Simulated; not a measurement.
# S4Al2Cu2, PBE with spin-orbit coupling: a self-consistent calculation at fixed positions

Program: an electronic-structure code (development build), plane waves with its own PAW datasets. The cell is strained, with displaced atoms. It was generated, and needn't be a real material.

## Input

Lengths are in Å, energies in eV and positions fractional. Keys for the starting density, mixing and convergence are left out.

```yaml
crystal:
  lattice:
    - [-0.01336, 5.334866, -0.040227]
    - [5.248601, -0.01336, -0.033957]
    - [2.650926, 2.700208, -5.235033]
  atoms:
    - { symbol: S, position: [0.380323, 0.38364, 0.757502] }
    - { symbol: S, position: [0.618981, 0.135276, 0.257051] }
    - { symbol: S, position: [0.831451, 0.849556, 0.759072] }
    - { symbol: S, position: [0.119708, 0.580434, 0.288978] }
    - { symbol: Al, position: [0.492665, 0.487193, 0.024558] }
    - { symbol: Al, position: [0.276091, 0.751352, 0.510894] }
    - { symbol: Cu, position: [0.986534, 0.990508, 0.000219], spin: 1, spin_axis: [-0.0025, 0.99997, -0.00754] }
    - { symbol: Cu, position: [0.771789, 0.240985, 0.498251], spin: 1, spin_axis: [-0.0025, 0.99997, -0.00754] }
kpoints:
  mp_grid: { grid: [4, 4, 4], shift: [0.0, 0.0, 0.5] }
magnetization:
  noncollinear: true
  spin_orbit: true
scf:
  occupations: { method: gaussian, width: 0.0195 }
hamiltonian:
  pseudopotentials: { kind: paw_fr }
  xc: pbe
basis:
  ecutwfc: 420
```

## Result

The moments were held by a constraint that the input above leaves out: spin_locking {"lock_directions": true}.

- Free energy: -17940.0156 eV per cell, -2242.5020 eV per atom (its zero depends on the PAW datasets)
- Energy extrapolated to zero smearing: -17940.0156 eV per cell
- Valence electrons: 68
- k-points at the start of the run: 64
- Spin: spinor wavefunctions, with every site's spin moment under 0.01 μB

Electrons near each atom are the smooth valence density's integral over a sphere (radii in Å: S 1.32, Al 1.40, Cu 1.40). The spheres may overlap, only waves up to 11 Å⁻¹ are summed, and the values aren't ionic charges.

| Atom | Electrons |
|---|---|
| S 1 | 5.55 |
| S 2 | 5.64 |
| S 3 | 5.63 |
| S 4 | 5.65 |
| Al 5 | 2.81 |
| Al 6 | 2.44 |
| Cu 7 | 18.52 |
| Cu 8 | 19.08 |

Long-wave Fourier components of the smooth valence density, as the integral over the cell of the density times exp(-iG·r), in electrons:

| h k l | d, Å | Re | Im |
|---|---|---|---|
| 0 0 1 | 5.197 | -0.81 | -0.20 |
| 1 0 1 | 4.775 | 12.2 | -14.1 |
| 1 0 0 | 4.717 | 16.4 | 17.4 |
| 0 1 1 | 4.710 | 13.1 | 16.3 |
| 0 1 0 | 4.661 | 14.7 | -15.0 |
| 1 -1 0 | 3.751 | 0.47 | 4.59 |
| 1 1 1 | 3.732 | 0.25 | 2.69 |
| 1 1 2 | 3.060 | 29.8 | -9.80 |
| 1 -1 1 | 3.044 | 31.0 | 8.08 |
| 1 -1 -1 | 3.039 | 31.0 | -13.4 |
| 1 1 0 | 3.003 | 28.2 | 11.2 |
| 1 0 2 | 2.926 | 16.9 | 15.3 |
| 0 1 2 | 2.909 | 15.4 | -13.5 |
| 1 0 -1 | 2.886 | 11.9 | -11.7 |
